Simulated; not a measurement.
# Cr4Ge4, r2SCAN: a self-consistent calculation at fixed positions

Program: an electronic-structure code (development build), plane waves with its own PAW datasets. The cell is a known structure type with other elements put in, at an estimated volume. It was generated, and needn't be a real material.

## Input

Lengths are in Å, energies in eV and positions fractional. Keys for the starting density, mixing and convergence are left out.

```yaml
crystal:
  lattice:
    - [5.944991, 0.0, 0.0]
    - [0.0, 5.485406, 0.0]
    - [0.0, 0.0, 3.3308]
  atoms:
    - { symbol: Cr, position: [0.19, 0.01, 0.25] }
    - { symbol: Cr, position: [0.81, 0.99, 0.75] }
    - { symbol: Cr, position: [0.69, 0.49, 0.75] }
    - { symbol: Cr, position: [0.31, 0.51, 0.25] }
    - { symbol: Ge, position: [0.58, 0.2, 0.25] }
    - { symbol: Ge, position: [0.42, 0.8, 0.75] }
    - { symbol: Ge, position: [0.08, 0.3, 0.75] }
    - { symbol: Ge, position: [0.92, 0.7, 0.25] }
kpoints:
  mp_grid: { grid: [3, 4, 5], shift: [0.0, 0.0, 0.5] }
magnetization:
  spin_polarized: false
scf:
  occupations: { method: fermi_dirac }
  lower_state_search: "off"
hamiltonian:
  pseudopotentials: { kind: paw }
  xc: r2scan
basis:
  ecutwfc: 500
```

## Result

- Free energy: -30739.2892 eV per cell, -3842.4112 eV per atom (its zero depends on the PAW datasets)
- Energy extrapolated to zero smearing: -30739.1922 eV per cell
- Valence electrons: 112
- k-points at the start of the run: 18
- Spin: not polarised

Electrons near each atom are the smooth valence density's integral over a sphere (radii in Å: Cr 1.40, Ge 1.40). The spheres may overlap, only waves up to 11 Å⁻¹ are summed, and the values aren't ionic charges.

| Atom | Electrons |
|---|---|
| Cr 1 | 13.85 |
| Cr 2 | 13.85 |
| Cr 3 | 13.85 |
| Cr 4 | 13.85 |
| Ge 5 | 13.49 |
| Ge 6 | 13.49 |
| Ge 7 | 13.49 |
| Ge 8 | 13.49 |

Long-wave Fourier components of the smooth valence density, as the integral over the cell of the density times exp(-iG·r), in electrons:

| h k l | d, Å | Re | Im |
|---|---|---|---|
| 1 1 0 | 4.032 | 4.21 | 0.00 |
| 1 -1 0 | 4.032 | 4.21 | 0.00 |
| 2 0 0 | 2.973 | -6.58 | 0.00 |
| 1 0 1 | 2.906 | -15.9 | 0.00 |
| 1 0 -1 | 2.906 | 15.9 | 0.00 |
| 0 2 0 | 2.743 | 4.95 | 0.00 |
| 2 1 0 | 2.613 | -30.0 | 0.00 |
| 2 -1 0 | 2.613 | 30.0 | 0.00 |
| 1 1 1 | 2.568 | 28.6 | 0.00 |
| 1 1 -1 | 2.568 | -28.6 | 0.00 |
| 1 -1 1 | 2.568 | -28.6 | 0.00 |
| 1 -1 -1 | 2.568 | 28.6 | 0.00 |
| 1 2 0 | 2.490 | 6.03 | 0.00 |
| 1 -2 0 | 2.490 | -6.03 | 0.00 |

This state isn't known to be the ground state. Spin polarisation was switched off, and a magnetic state may lie much lower.
